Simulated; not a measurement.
# Au2Te4Ga2H2Ge2Ca2, PBE: a self-consistent calculation at fixed positions

Program: an electronic-structure code (development build), plane waves with its own PAW datasets. The cell is a stack of two films. It was generated, and needn't be a real material.

## Input

Lengths are in Å, energies in eV and positions fractional. Keys for the starting density, mixing and convergence are left out.

```yaml
crystal:
  lattice:
    - [5.044122, -0.017866, -0.058667]
    - [0.013864, -4.244126, -0.080106]
    - [-0.179416, 0.288994, 15.744665]
  atoms:
    - { symbol: Au, position: [0.912359, 0.537298, 0.217854] }
    - { symbol: Au, position: [0.885995, 0.073777, 0.482551] }
    - { symbol: Te, position: [0.555494, 0.104124, 0.143144] }
    - { symbol: Te, position: [0.588352, 0.582781, 0.403041] }
    - { symbol: Te, position: [0.152292, 0.576286, 0.040694] }
    - { symbol: Te, position: [0.159982, 0.005305, 0.307009] }
    - { symbol: Ga, position: [0.433904, 0.613375, 0.633122] }
    - { symbol: Ga, position: [0.406441, 0.140423, 0.874183] }
    - { symbol: H, position: [0.702412, 0.631634, 0.644589] }
    - { symbol: H, position: [0.787481, 0.124963, 0.877505] }
    - { symbol: Ge, position: [0.290555, 0.144813, 0.574523] }
    - { symbol: Ge, position: [0.303873, 0.643221, 0.79872] }
    - { symbol: Ca, position: [0.857224, 0.119869, 0.719422] }
    - { symbol: Ca, position: [0.799732, 0.616021, 0.936547] }
kpoints:
  mp_grid: { grid: [4, 4, 2], shift: [0.5, 0.0, 0.5] }
magnetization:
  spin_polarized: false
scf:
  occupations: { method: fermi_dirac, width: 0.0486 }
  lower_state_search: "off"
hamiltonian:
  pseudopotentials: { kind: paw }
  xc: pbe
basis:
  ecutwfc: 420
```

## Result

- Free energy: -74039.1205 eV per cell, -5288.5086 eV per atom (its zero depends on the PAW datasets)
- Energy extrapolated to zero smearing: -74039.0886 eV per cell
- Valence electrons: 178
- k-points at the start of the run: 16
- Spin: not polarised

Electrons near each atom are the smooth valence density's integral over a sphere (radii in Å: Au 1.40, Te 1.40, Ga 1.40, H 0.66, Ge 1.40, Ca 1.40). The spheres may overlap, only waves up to 11 Å⁻¹ are summed, and the values aren't ionic charges.

| Atom | Electrons |
|---|---|
| Au 1 | 17.75 |
| Au 2 | 17.76 |
| Te 3 | 13.91 |
| Te 4 | 13.94 |
| Te 5 | 14.17 |
| Te 6 | 13.92 |
| Ga 7 | 12.53 |
| Ga 8 | 12.03 |
| H 9 | 0.81 |
| H 10 | 0.64 |
| Ge 11 | 13.00 |
| Ge 12 | 12.98 |
| Ca 13 | 8.34 |
| Ca 14 | 8.73 |

Long-wave Fourier components of the smooth valence density, as its integral over the cell times exp(-iG·r), in electrons:

| h k l | d, Å | Re | Im |
|---|---|---|---|
| 0 0 1 | 15.733 | -8.75 | -7.44 |
| 0 0 2 | 7.867 | -1.99 | -1.05 |
| 0 0 3 | 5.244 | -15.3 | 7.76 |
| 1 0 0 | 5.043 | -2.62 | -10.2 |
| 1 0 -1 | 4.835 | -16.9 | 14.2 |
| 1 0 1 | 4.771 | 17.9 | -27.1 |
| 1 0 -2 | 4.290 | 2.80 | 3.85 |
| 0 1 0 | 4.242 | -2.51 | -0.60 |
| 1 0 2 | 4.202 | -3.32 | 5.86 |
| 0 1 -1 | 4.134 | -19.4 | 7.21 |
| 0 1 1 | 4.058 | -18.7 | 8.73 |
| 0 0 4 | 3.933 | -5.45 | 0.33 |
| 0 1 -2 | 3.793 | 12.1 | -9.37 |
| 1 0 -3 | 3.677 | -5.49 | -18.1 |

This state isn't known to be the ground state.
